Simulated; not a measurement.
# Ag2O4Rb2, PBE: a self-consistent calculation at fixed positions

Program: an electronic-structure code (development build), plane waves with its own PAW datasets. The cell is a known structure type with other elements put in, at an estimated volume. It was generated, and needn't be a real material.

## Input

Lengths are in Å, energies in eV and positions fractional. Keys for the starting density, mixing and convergence are left out.

```yaml
crystal:
  lattice:
    - [4.91432, 0.0, 0.0]
    - [2.45716, -6.178883, 0.0]
    - [0.0, 0.0, -5.582585]
  atoms:
    - { symbol: Ag, position: [0.0, 0.0, 0.75] }
    - { symbol: Ag, position: [0.0, 0.0, 0.25] }
    - { symbol: O, position: [0.104, 0.792, 0.0] }
    - { symbol: O, position: [0.896, 0.208, 0.5] }
    - { symbol: O, position: [0.896, 0.208, 0.0] }
    - { symbol: O, position: [0.104, 0.792, 0.5] }
    - { symbol: Rb, position: [0.308, 0.384, 0.75] }
    - { symbol: Rb, position: [0.692, 0.616, 0.25] }
kpoints:
  mp_grid: { grid: [4, 3, 3], shift: [0.5, 0.5, 0.5] }
magnetization:
  spin_polarized: false
scf:
  occupations: { method: cold, width: 0.1696 }
  lower_state_search: "off"
hamiltonian:
  pseudopotentials: { kind: paw }
  xc: pbe
basis:
  ecutwfc: 420
```

## Result

- Free energy: -23980.0368 eV per cell, -2997.5046 eV per atom (its zero depends on the PAW datasets)
- Energy extrapolated to zero smearing: -23980.0368 eV per cell
- Valence electrons: 80
- k-points at the start of the run: 12
- Spin: not polarised

Electrons near each atom are the smooth valence density's integral over a sphere (radii in Å: Ag 1.40, O 0.95, Rb 1.40). The spheres may overlap, only waves up to 11 Å⁻¹ are summed, and the values aren't ionic charges.

| Atom | Electrons |
|---|---|
| Ag 1 | 19.16 |
| Ag 2 | 19.16 |
| O 3 | 5.70 |
| O 4 | 5.70 |
| O 5 | 5.70 |
| O 6 | 5.70 |
| Rb 7 | 7.47 |
| Rb 8 | 7.47 |

Long-wave Fourier components of the smooth valence density, as the integral over the cell of the density times exp(-iG·r), in electrons:

| h k l | d, Å | Re | Im |
|---|---|---|---|
| 0 1 0 | 6.179 | 29.0 | 0.00 |
| 1 0 0 | 4.566 | 43.8 | 0.00 |
| 1 1 0 | 4.566 | 43.8 | 0.00 |
| 0 1 1 | 4.142 | 7.71 | 0.00 |
| 0 1 -1 | 4.142 | -7.71 | 0.00 |
| 1 0 1 | 3.535 | 9.44 | 0.00 |
| 1 0 -1 | 3.535 | -9.44 | 0.00 |
| 1 1 1 | 3.535 | -9.44 | 0.00 |
| 1 1 -1 | 3.535 | 9.44 | 0.00 |
| 1 2 0 | 3.157 | 26.5 | 0.00 |
| 1 -1 0 | 3.157 | 26.5 | 0.00 |
| 0 2 0 | 3.089 | 10.4 | 0.00 |
| 0 0 2 | 2.791 | -14.0 | 0.00 |
| 1 2 1 | 2.748 | 3.44 | 0.00 |

This state isn't known to be the ground state.
